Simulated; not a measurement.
# Hg2Sr, a composed functional: a self-consistent calculation at fixed positions

Program: an electronic-structure code (development build), plane waves with its own PAW datasets. The cell matches entry 1523858 of the Crystallography Open Database, at 1.024 times its volume per atom.

## Input

Lengths are in Å, energies in eV and positions fractional. Keys for the starting density, mixing and convergence are left out.

```yaml
crystal:
  lattice:
    - [4.968988, 0.0, 0.0]
    - [-2.484494, 4.303271, 0.0]
    - [0.0, 0.0, 3.900389]
  atoms:
    - { symbol: Hg, position: [0.3333, 0.6667, 0.5] }
    - { symbol: Hg, position: [0.6666, 0.3333, 0.5] }
    - { symbol: Sr, position: [0.0, 0.0, 0.0] }
kpoints:
  mp_grid: { grid: [3, 3, 3], shift: [0, 0, 0] }
magnetization:
  spin_polarized: false
scf:
  occupations: { method: cold, width: 0.0653 }
hamiltonian:
  pseudopotentials: { kind: paw }
  xc: { exchange: pbe, correlation: pbe, exx: { coeff: 0.218 } }
basis:
  ecutwfc: 420
```

## Result

The hybrid ran on the mesh above. Its free energy and density were then corrected to a 4×4×5 mesh, by adding the change that a PBE run showed between the two meshes.

- Free energy: -31175.2113 eV per cell, -10391.7371 eV per atom (its zero depends on the PAW datasets)
- Valence electrons: 50
- k-points at the start of the run: 8
- Spin: not polarised

Electrons near each atom are the smooth valence density's integral over a sphere (radii in Å: Hg 1.40, Sr 1.40). The spheres may overlap, only waves up to 11 Å⁻¹ are summed, and the values aren't ionic charges.

| Atom | Electrons |
|---|---|
| Hg 1 | 18.64 |
| Hg 2 | 18.64 |
| Sr 3 | 8.00 |

Long-wave Fourier components of the smooth valence density, as the integral over the cell of the density times exp(-iG·r), in electrons:

| h k l | d, Å | Re | Im |
|---|---|---|---|
| 0 1 0 | 4.303 | -9.29 | 0.00 |
| 1 0 0 | 4.303 | -9.29 | 0.00 |
| 1 -1 0 | 4.303 | -9.29 | 0.00 |
| 0 0 1 | 3.900 | -24.0 | 0.00 |
| 0 1 1 | 2.890 | 16.5 | 0.00 |
| 0 1 -1 | 2.890 | 16.5 | 0.00 |
| 1 0 1 | 2.890 | 16.5 | 0.00 |
| 1 0 -1 | 2.890 | 16.5 | 0.00 |
| 1 -1 1 | 2.890 | 16.5 | 0.00 |
| 1 -1 -1 | 2.890 | 16.5 | 0.00 |
| 1 1 0 | 2.485 | 24.2 | 0.01 |
| 1 -2 0 | 2.485 | 24.2 | 0.01 |
| 2 -1 0 | 2.485 | 24.3 | 0.01 |
| 0 2 0 | 2.152 | -5.88 | 0.00 |

This state isn't known to be the ground state.
